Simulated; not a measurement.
# Ga8S8, a composed functional: a self-consistent calculation at fixed positions

Program: an electronic-structure code (development build), plane waves with its own PAW datasets. The cell is a slab in vacuum. It was generated, and needn't be a real material.

## Input

Lengths are in Å, energies in eV and positions fractional. Keys for the starting density, mixing and convergence are left out.

```yaml
crystal:
  lattice:
    - [3.668257, 0.0, 0.0]
    - [1.72584, 3.21243, 0.0]
    - [0.0, 0.0, 46.23396035]
  atoms:
    - { symbol: Ga, position: [0.319651, 0.398416, 0.47483316] }
    - { symbol: Ga, position: [0.156756, 0.580327, 0.81615246] }
    - { symbol: Ga, position: [0.591523, 0.719268, 0.30385523] }
    - { symbol: Ga, position: [0.553679, 0.815229, 0.64138631] }
    - { symbol: Ga, position: [0.329835, 0.410607, 0.18384754] }
    - { symbol: Ga, position: [0.311936, 0.375007, 0.52671971] }
    - { symbol: Ga, position: [0.604433, 0.724562, 0.35604751] }
    - { symbol: Ga, position: [0.606631, 0.785335, 0.70171277] }
    - { symbol: S, position: [0.32576, 0.358192, 0.28620808] }
    - { symbol: S, position: [0.319705, 0.546578, 0.61648579] }
    - { symbol: S, position: [0.682142, 0.752962, 0.451644] }
    - { symbol: S, position: [0.630803, 0.890982, 0.78812281] }
    - { symbol: S, position: [0.277316, 0.45597, 0.37966364] }
    - { symbol: S, position: [0.337874, 0.593395, 0.73168503] }
    - { symbol: S, position: [0.72691, 0.621366, 0.21270343] }
    - { symbol: S, position: [0.692812, 0.88875, 0.55466362] }
kpoints:
  mp_grid: { grid: [6, 6, 1], shift: [0.5, 0.5, 0.0] }
magnetization:
  spin_polarized: false
scf:
  occupations: { method: fermi_dirac }
  lower_state_search: "off"
hamiltonian:
  pseudopotentials: { kind: paw }
  xc: { exchange: { rpw86: 0.11, b88: 0.89 }, correlation: lda }
efield:
  axis: 3
  dipole_correction: true
basis:
  ecutwfc: 420
```

## Result

- Free energy: -38028.1835 eV per cell, -2376.7615 eV per atom (its zero depends on the PAW datasets)
- Energy extrapolated to zero smearing: -38028.0803 eV per cell
- Valence electrons: 152
- k-points at the start of the run: 18
- Spin: not polarised

Electrons near each atom are the smooth valence density's integral over a sphere (radii in Å: Ga 1.40, S 1.32). The spheres may overlap, only waves up to 11 Å⁻¹ are summed, and the values aren't ionic charges.

| Atom | Electrons |
|---|---|
| Ga 1 | 12.16 |
| Ga 2 | 11.95 |
| Ga 3 | 12.44 |
| Ga 4 | 12.27 |
| Ga 5 | 11.86 |
| Ga 6 | 12.20 |
| Ga 7 | 12.23 |
| Ga 8 | 12.14 |
| S 9 | 5.56 |
| S 10 | 5.55 |
| S 11 | 5.35 |
| S 12 | 5.30 |
| S 13 | 5.42 |
| S 14 | 5.42 |
| S 15 | 5.25 |
| S 16 | 5.40 |

Long-wave Fourier components of the smooth valence density, as its integral over the cell times exp(-iG·r), in electrons:

| h k l | d, Å | Re | Im |
|---|---|---|---|
| 0 0 1 | 46.234 | -58.9 | 0.36 |
| 0 0 2 | 23.117 | -30.5 | 1.35 |
| 0 0 3 | 15.411 | -4.25 | -0.47 |
| 0 0 4 | 11.559 | 9.21 | -4.44 |
| 0 0 5 | 9.247 | -2.17 | 5.56 |
| 0 0 6 | 7.706 | 42.6 | 1.41 |
| 0 0 7 | 6.605 | -20.3 | -7.95 |
| 0 0 8 | 5.779 | -21.5 | 4.89 |
| 0 0 9 | 5.137 | -15.4 | 3.06 |
| 0 0 10 | 4.623 | 14.3 | -4.15 |
| 0 0 11 | 4.203 | 48.1 | -2.45 |
| 0 0 12 | 3.853 | -42.9 | 6.09 |
| 0 0 13 | 3.557 | 5.37 | -2.25 |
| 0 0 14 | 3.302 | -1.69 | -1.60 |

This state isn't known to be the ground state.
